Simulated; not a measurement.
# Pd2Na2, PBEsol with spin-orbit coupling: a self-consistent calculation at fixed positions

Program: an electronic-structure code (development build), plane waves with its own PAW datasets. The cell is a known structure type with other elements put in, at an estimated volume. It was generated, and needn't be a real material.

## Input

Lengths are in Å, energies in eV and positions fractional. Keys for the starting density, mixing and convergence are left out.

```yaml
crystal:
  lattice:
    - [3.863847, 0.0, 0.0]
    - [-1.931923, 3.346191, 0.0]
    - [0.0, 0.0, 6.325126]
  atoms:
    - { symbol: Pd, position: [0.33333, 0.66667, 0.0] }
    - { symbol: Pd, position: [0.66666, 0.33333, 0.5] }
    - { symbol: Na, position: [0.33333, 0.66667, 0.385] }
    - { symbol: Na, position: [0.66666, 0.33333, 0.885] }
kpoints:
  mp_grid: { grid: [5, 5, 3], shift: [0.0, 0.0, 0.5] }
magnetization:
  noncollinear: true
  spin_orbit: true
scf:
  occupations: { method: gaussian, width: 0.1417 }
hamiltonian:
  pseudopotentials: { kind: paw_fr }
  xc: pbesol
basis:
  ecutwfc: 420
```

## Result

- Free energy: -16764.0731 eV per cell, -4191.0183 eV per atom (its zero depends on the PAW datasets)
- Energy extrapolated to zero smearing: -16764.0650 eV per cell
- Valence electrons: 54
- k-points at the start of the run: 10
- Spin: spinor wavefunctions, with every site's spin moment under 0.01 μB

Electrons near each atom are the smooth valence density's integral over a sphere (radii in Å: Pd 1.40, Na 1.40). The spheres may overlap, only waves up to 11 Å⁻¹ are summed, and the values aren't ionic charges.

| Atom | Electrons |
|---|---|
| Pd 1 | 17.22 |
| Pd 2 | 17.22 |
| Na 3 | 8.96 |
| Na 4 | 8.96 |

Long-wave Fourier components of the smooth valence density, as its integral over the cell times exp(-iG·r), in electrons:

| h k l | d, Å | Re | Im |
|---|---|---|---|
| 1 0 0 | 3.346 | -19.6 | 0.00 |
| 1 -1 0 | 3.346 | -19.6 | 0.00 |
| 0 1 0 | 3.346 | -19.6 | 0.00 |
| 0 0 2 | 3.163 | 26.1 | 13.4 |
| 1 0 1 | 2.958 | -7.52 | -11.5 |
| 1 0 -1 | 2.958 | 7.52 | -11.5 |
| 1 -1 1 | 2.958 | 7.52 | 11.5 |
| 1 -1 -1 | 2.958 | -7.52 | 11.5 |
| 0 1 1 | 2.958 | 7.52 | 11.5 |
| 0 1 -1 | 2.958 | -7.52 | 11.5 |
| 1 0 2 | 2.298 | -9.78 | -5.79 |
| 1 0 -2 | 2.298 | -9.78 | 5.79 |
| 1 -1 2 | 2.298 | -9.78 | -5.79 |
| 1 -1 -2 | 2.298 | -9.78 | 5.79 |

This state isn't known to be the ground state.
